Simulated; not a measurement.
# Au4O8S2, LDA: a self-consistent calculation at fixed positions

Program: an electronic-structure code (development build), plane waves with its own PAW datasets. The cell is a known structure type with other elements put in, at an estimated volume. It was generated, and needn't be a real material.

## Input

Lengths are in Å, energies in eV and positions fractional. Keys for the starting density, mixing and convergence are left out.

```yaml
crystal:
  lattice:
    - [-5.834658, 0.0, 0.0]
    - [2.917329, 0.0, 5.139103]
    - [2.917329, 6.345066, 0.0]
  atoms:
    - { symbol: Au, position: [0.45, 0.9, 0.25] }
    - { symbol: Au, position: [0.8, 0.6, 0.25] }
    - { symbol: Au, position: [0.55, 0.1, 0.75] }
    - { symbol: Au, position: [0.2, 0.4, 0.75] }
    - { symbol: O, position: [0.288, 0.416, 0.116] }
    - { symbol: O, position: [0.128, 0.416, 0.384] }
    - { symbol: O, position: [0.256, 0.084, 0.384] }
    - { symbol: O, position: [0.828, 0.084, 0.116] }
    - { symbol: O, position: [0.712, 0.584, 0.884] }
    - { symbol: O, position: [0.872, 0.584, 0.616] }
    - { symbol: O, position: [0.744, 0.916, 0.616] }
    - { symbol: O, position: [0.172, 0.916, 0.884] }
    - { symbol: S, position: [0.125, 0.25, 0.25] }
    - { symbol: S, position: [0.875, 0.75, 0.75] }
kpoints:
  mp_grid: { grid: [4, 4, 3], shift: [0.0, 0.5, 0.5] }
magnetization:
  spin_polarized: false
scf:
  occupations: { method: fermi_dirac, width: 0.0245 }
  lower_state_search: "off"
hamiltonian:
  pseudopotentials: { kind: paw }
  xc: lda
basis:
  ecutwfc: 420
```

## Result

- Free energy: -57625.5009 eV per cell, -4116.1072 eV per atom (its zero depends on the PAW datasets)
- Energy extrapolated to zero smearing: -57625.4992 eV per cell
- Valence electrons: 136
- k-points at the start of the run: 16
- Spin: not polarised

Electrons near each atom are the smooth valence density's integral over a sphere (radii in Å: Au 1.40, O 0.95, S 1.32). The spheres may overlap, only waves up to 11 Å⁻¹ are summed, and the values aren't ionic charges.

| Atom | Electrons |
|---|---|
| Au 1 | 17.58 |
| Au 2 | 17.58 |
| Au 3 | 17.58 |
| Au 4 | 17.58 |
| O 5 | 5.88 |
| O 6 | 5.88 |
| O 7 | 5.88 |
| O 8 | 5.88 |
| O 9 | 5.88 |
| O 10 | 5.88 |
| O 11 | 5.88 |
| O 12 | 5.88 |
| S 13 | 10.14 |
| S 14 | 10.14 |

Long-wave Fourier components of the smooth valence density, as its integral over the cell times exp(-iG·r), in electrons:

| h k l | d, Å | Re | Im |
|---|---|---|---|
| 1 0 0 | 4.711 | -4.76 | 0.00 |
| 1 0 -1 | 4.711 | -4.76 | 0.00 |
| 1 -1 0 | 4.711 | -4.76 | 0.00 |
| 1 -1 -1 | 4.711 | 4.76 | 0.00 |
| 0 1 1 | 3.994 | 13.3 | 0.00 |
| 0 1 -1 | 3.994 | -13.3 | 0.00 |
| 1 0 1 | 3.249 | -1.55 | 0.00 |
| 1 0 -2 | 3.249 | -1.55 | 0.00 |
| 1 -1 1 | 3.249 | 1.55 | 0.00 |
| 1 -1 -2 | 3.249 | -1.55 | 0.00 |
| 0 0 2 | 3.172 | -50.2 | 0.00 |
| 1 1 0 | 2.877 | -42.4 | 0.00 |
| 1 1 -1 | 2.877 | 42.4 | 0.00 |
| 1 -2 0 | 2.877 | -42.4 | 0.00 |

This state isn't known to be the ground state.
